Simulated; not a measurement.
# Cu4Si4Hf3, r2SCAN: a self-consistent calculation at fixed positions

Program: an electronic-structure code (development build), plane waves with its own PAW datasets. The cell is a known structure type with other elements put in, at an estimated volume. It was generated, and needn't be a real material.

## Input

Lengths are in Å, energies in eV and positions fractional. Keys for the starting density, mixing and convergence are left out.

```yaml
crystal:
  lattice:
    - [0.0, 0.0, 3.97048]
    - [0.0, -6.31563, 0.0]
    - [6.592447, 3.157815, -1.98524]
  atoms:
    - { symbol: Cu, position: [0.3282, 0.1402, 0.6564] }
    - { symbol: Cu, position: [0.6718, 0.8598, 0.3436] }
    - { symbol: Cu, position: [0.3282, 0.5162, 0.6564] }
    - { symbol: Cu, position: [0.6718, 0.4838, 0.3436] }
    - { symbol: Si, position: [0.5, 0.809, 0.0] }
    - { symbol: Si, position: [0.5, 0.191, 0.0] }
    - { symbol: Si, position: [0.212, 0.712, 0.424] }
    - { symbol: Si, position: [0.788, 0.288, 0.576] }
    - { symbol: Hf, position: [0.0, 0.5, 0.0] }
    - { symbol: Hf, position: [0.133, 0.133, 0.266] }
    - { symbol: Hf, position: [0.867, 0.867, 0.734] }
kpoints:
  mp_grid: { grid: [5, 3, 3], shift: [0.0, 0.0, 0.5] }
magnetization:
  spin_polarized: false
scf:
  occupations: { method: fermi_dirac }
  lower_state_search: "off"
hamiltonian:
  pseudopotentials: { kind: paw }
  xc: r2scan
basis:
  ecutwfc: 500
```

## Result

- Free energy: -76286.0153 eV per cell, -6935.0923 eV per atom (its zero depends on the PAW datasets)
- Energy extrapolated to zero smearing: -76285.9461 eV per cell
- Valence electrons: 170
- k-points at the start of the run: 16
- Spin: not polarised

Electrons near each atom are the smooth valence density's integral over a sphere (radii in Å: Cu 1.40, Si 1.40, Hf 1.40). The spheres may overlap, only waves up to 11 Å⁻¹ are summed, and the values aren't ionic charges.

| Atom | Electrons |
|---|---|
| Cu 1 | 19.06 |
| Cu 2 | 19.06 |
| Cu 3 | 19.06 |
| Cu 4 | 19.06 |
| Si 5 | 3.63 |
| Si 6 | 3.63 |
| Si 7 | 3.72 |
| Si 8 | 3.72 |
| Hf 9 | 23.95 |
| Hf 10 | 23.90 |
| Hf 11 | 23.90 |

Long-wave Fourier components of the smooth valence density, as its integral over the cell times exp(-iG·r), in electrons:

| h k l | d, Å | Re | Im |
|---|---|---|---|
| 0 0 1 | 6.592 | -20.1 | 0.00 |
| 0 1 0 | 5.696 | -4.04 | 0.00 |
| 0 1 -1 | 5.696 | -4.04 | 0.00 |
| 1 0 0 | 3.802 | 13.5 | 0.00 |
| 1 0 -1 | 3.802 | 13.5 | 0.00 |
| 0 1 1 | 3.607 | -23.4 | 0.00 |
| 0 1 -2 | 3.607 | -23.4 | 0.00 |
| 1 1 -1 | 3.361 | 37.9 | 0.00 |
| 1 -1 0 | 3.361 | 37.9 | 0.00 |
| 0 0 2 | 3.296 | -36.7 | 0.00 |
| 0 2 -1 | 3.158 | 11.9 | 0.00 |
| 1 1 0 | 2.995 | -32.0 | 0.00 |
| 1 1 -2 | 2.995 | -32.0 | 0.00 |
| 1 -1 1 | 2.995 | -32.0 | 0.00 |

This state isn't known to be the ground state.
